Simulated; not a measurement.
# V2N2, PBE +U: a self-consistent calculation at fixed positions

Program: an electronic-structure code (development build), plane waves with its own PAW datasets. The cell is a known structure type with other elements put in, at an estimated volume. It was generated, and needn't be a real material.

## Input

Lengths are in Å, energies in eV and positions fractional. Keys for the starting density, mixing and convergence are left out.

```yaml
crystal:
  lattice:
    - [2.14132881, 2.14132881, 0.0]
    - [-2.14132881, 2.14132881, 0.0]
    - [0.0, 0.0, 4.28265762]
  atoms:
    - { symbol: V, position: [0.0, 0.0, 0.0], spin: 2.0 }
    - { symbol: V, position: [0.5, 0.5, 0.5], spin: -2.0 }
    - { symbol: "N", position: [0.0, 0.0, 0.5] }
    - { symbol: "N", position: [0.5, 0.5, 0.0] }
kpoints:
  mp_grid: { grid: [6, 6, 4], shift: [0.5, 0.5, 0.0] }
magnetization:
  spin_polarized: true
scf:
  occupations: { method: fermi_dirac, width: 0.0121 }
hamiltonian:
  pseudopotentials: { kind: paw }
  xc: pbe
  hubbard:
    projectors: all-electron-ortho-atomic
    sites: [{ species: V, l: d, u_eff: 1.87 }]
basis:
  ecutwfc: 420
```

## Result

- Free energy: -6592.8354 eV per cell, -1648.2089 eV per atom (its zero depends on the PAW datasets)
- Energy extrapolated to zero smearing: -6592.8346 eV per cell
- Valence electrons: 36
- k-points at the start of the run: 72 (the crystal's symmetry wasn't imposed)
- Spin: collinear
- Total spin moment of the cell: about 0.0 μB

Electrons near each atom are the smooth valence density's integral over a sphere (radii in Å: V 1.40, N 1.02). The spheres may overlap, only waves up to 11 Å⁻¹ are summed, and the values aren't ionic charges. The spin moments are the program's own, from other spheres that don't overlap.

| Atom | Electrons | Spin moment, μB |
|---|---|---|
| V 1 | 12.54 | 1.37 |
| V 2 | 12.54 | -1.37 |
| N 3 | 4.97 | 0.05 |
| N 4 | 4.97 | -0.05 |

Long-wave Fourier components of the smooth valence density, as its integral over the cell times exp(-iG·r), in electrons:

| h k l | d, Å | Re | Im |
|---|---|---|---|
| 0 1 1 | 2.473 | 8.52 | 0.00 |
| 0 1 -1 | 2.473 | 8.52 | 0.00 |
| 1 0 1 | 2.473 | 8.52 | 0.00 |
| 1 0 -1 | 2.473 | 8.52 | 0.00 |
| 0 0 2 | 2.141 | 16.8 | 0.00 |
| 1 1 0 | 2.141 | 17.0 | 0.00 |
| 1 -1 0 | 2.141 | 17.1 | 0.00 |
| 0 2 0 | 1.514 | 9.74 | 0.00 |
| 1 1 2 | 1.514 | 9.73 | 0.00 |
| 1 1 -2 | 1.514 | 9.73 | 0.00 |
| 1 -1 2 | 1.514 | 9.74 | 0.00 |
| 1 -1 -2 | 1.514 | 9.74 | 0.00 |
| 2 0 0 | 1.514 | 9.74 | 0.00 |
| 0 1 3 | 1.291 | 4.12 | 0.00 |

This state isn't known to be the ground state.
